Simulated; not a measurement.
# In2Se4Tl2, r2SCAN: a self-consistent calculation at fixed positions

Program: an electronic-structure code (development build), plane waves with its own PAW datasets. The cell is a known structure type with other elements put in, at an estimated volume, with no exact symmetry. It was generated, and needn't be a real material.

## Input

Lengths are in Å, energies in eV and positions fractional. Keys for the starting density, mixing and convergence are left out.

```yaml
crystal:
  lattice:
    - [-4.06213252, 4.0446628, 3.35210789]
    - [4.11009728, -3.99606157, 3.35135624]
    - [4.00441415, 3.93834221, -3.29474996]
  atoms:
    - { symbol: In, position: [0.758014, 0.228777, 0.423162] }
    - { symbol: In, position: [0.304949, 0.801946, 0.511668] }
    - { symbol: Se, position: [0.704419, 0.178957, 0.793129] }
    - { symbol: Se, position: [0.213265, 0.287805, 0.501866] }
    - { symbol: Se, position: [0.258263, 0.791381, 0.149578] }
    - { symbol: Se, position: [0.7887, 0.651589, 0.490436] }
    - { symbol: Tl, position: [0.251681, 0.263177, 0.050556] }
    - { symbol: Tl, position: [0.728185, 0.728315, 0.974149] }
kpoints:
  mp_grid: { grid: [4, 4, 3], shift: [0.0, 0.0, 0.5] }
magnetization:
  spin_polarized: false
scf:
  occupations: { method: gaussian, width: 0.0201 }
  lower_state_search: "off"
hamiltonian:
  pseudopotentials: { kind: paw }
  xc: r2scan
basis:
  ecutwfc: 500
```

## Result

- Free energy: -56056.3343 eV per cell, -7007.0418 eV per atom (its zero depends on the PAW datasets)
- Energy extrapolated to zero smearing: -56056.3343 eV per cell
- Valence electrons: 116
- k-points at the start of the run: 26
- Spin: not polarised

Electrons near each atom are the smooth valence density's integral over a sphere (radii in Å: In 1.40, Se 1.40, Tl 1.40). The spheres may overlap, only waves up to 11 Å⁻¹ are summed, and the values aren't ionic charges.

| Atom | Electrons |
|---|---|
| In 1 | 11.39 |
| In 2 | 11.65 |
| Se 3 | 15.19 |
| Se 4 | 14.92 |
| Se 5 | 15.19 |
| Se 6 | 14.94 |
| Tl 7 | 11.21 |
| Tl 8 | 11.18 |

Long-wave Fourier components of the smooth valence density, as the integral over the cell of the density times exp(-iG·r), in electrons:

| h k l | d, Å | Re | Im |
|---|---|---|---|
| 1 -1 0 | 5.732 | -6.13 | -2.11 |
| 0 0 1 | 5.649 | -16.0 | -4.23 |
| 0 1 0 | 5.204 | 0.74 | -1.83 |
| 1 0 0 | 5.170 | -2.58 | -0.10 |
| 1 0 -1 | 5.131 | 15.9 | 0.31 |
| 0 1 -1 | 5.096 | -5.17 | 3.38 |
| 1 -1 -1 | 4.057 | 7.95 | 2.09 |
| 1 -1 1 | 3.991 | 0.22 | 1.63 |
| 1 1 -1 | 3.351 | 12.7 | 9.53 |
| 1 -2 0 | 3.205 | -37.4 | 8.47 |
| 0 1 1 | 3.194 | 19.1 | 7.72 |
| 2 -1 -1 | 3.189 | -32.7 | 3.83 |
| 2 -1 0 | 3.182 | 17.7 | -4.00 |
| 1 0 1 | 3.170 | -23.4 | -6.39 |

This state isn't known to be the ground state.
